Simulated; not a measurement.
# RbO2Gd, HSE06: a self-consistent calculation at fixed positions

Program: an electronic-structure code (development build), plane waves with its own PAW datasets. The cell is a known structure type with other elements put in, at an estimated volume. It was generated, and needn't be a real material.

## Input

Lengths are in Å, energies in eV and positions fractional. Keys for the starting density, mixing and convergence are left out.

```yaml
crystal:
  lattice:
    - [1.766418, 3.059518, 0.0]
    - [-1.766418, 3.059518, 0.0]
    - [0.0, -2.039679, 6.644352]
  atoms:
    - { symbol: Rb, position: [0.0, 0.0, 0.0] }
    - { symbol: O, position: [0.223, 0.223, 0.669] }
    - { symbol: O, position: [0.777, 0.777, 0.331] }
    - { symbol: Gd, position: [0.5, 0.5, 0.5], spin: 7.0 }
kpoints:
  mp_grid: { grid: [4, 4, 2], shift: [0, 0, 0] }
magnetization:
  spin_polarized: true
scf:
  occupations: { method: fermi_dirac }
hamiltonian:
  pseudopotentials: { kind: paw }
  xc: hse06
basis:
  ecutwfc: 420
```

## Result

The hybrid ran on the mesh above. Its free energy and density were then corrected to a 6×6×3 mesh, by adding the change that a PBE run showed between the two meshes.

- Free energy: -13744.7425 eV per cell, -3436.1856 eV per atom (its zero depends on the PAW datasets)
- Valence electrons: 39
- k-points at the start of the run: 14
- Spin: collinear
- Total spin moment of the cell: about 7.0 μB

Electrons near each atom are the smooth valence density's integral over a sphere (radii in Å: Rb 1.40, O 0.95, Gd 1.40). The spheres may overlap, only waves up to 11 Å⁻¹ are summed, and the values aren't ionic charges. The spin moments are the program's own, from other spheres that don't overlap.

| Atom | Electrons | Spin moment, μB |
|---|---|---|
| Rb 1 | 7.50 | 0.00 |
| O 2 | 5.71 | -0.02 |
| O 3 | 5.71 | -0.02 |
| Gd 4 | 15.81 | 6.88 |

Long-wave Fourier components of the smooth valence density, as its integral over the cell times exp(-iG·r), in electrons:

| h k l | d, Å | Re | Im |
|---|---|---|---|
| 0 0 1 | 6.644 | -14.0 | 0.00 |
| 0 0 2 | 3.322 | 10.8 | 0.00 |
| 0 1 0 | 3.024 | -4.67 | 0.00 |
| 1 0 0 | 3.024 | -4.67 | 0.00 |
| 1 1 -1 | 3.024 | -4.67 | 0.00 |
| 0 1 -1 | 2.925 | 5.65 | 0.00 |
| 1 0 -1 | 2.925 | 5.65 | 0.00 |
| 1 1 0 | 2.925 | 5.65 | 0.00 |
| 1 0 1 | 2.607 | 19.1 | 0.00 |
| 1 1 -2 | 2.607 | 19.1 | 0.00 |
| 0 1 1 | 2.607 | 19.1 | 0.00 |
| 1 0 -2 | 2.427 | 0.22 | 0.00 |
| 0 1 -2 | 2.427 | 0.22 | 0.00 |
| 1 1 1 | 2.427 | 0.22 | 0.00 |

This state isn't known to be the ground state.
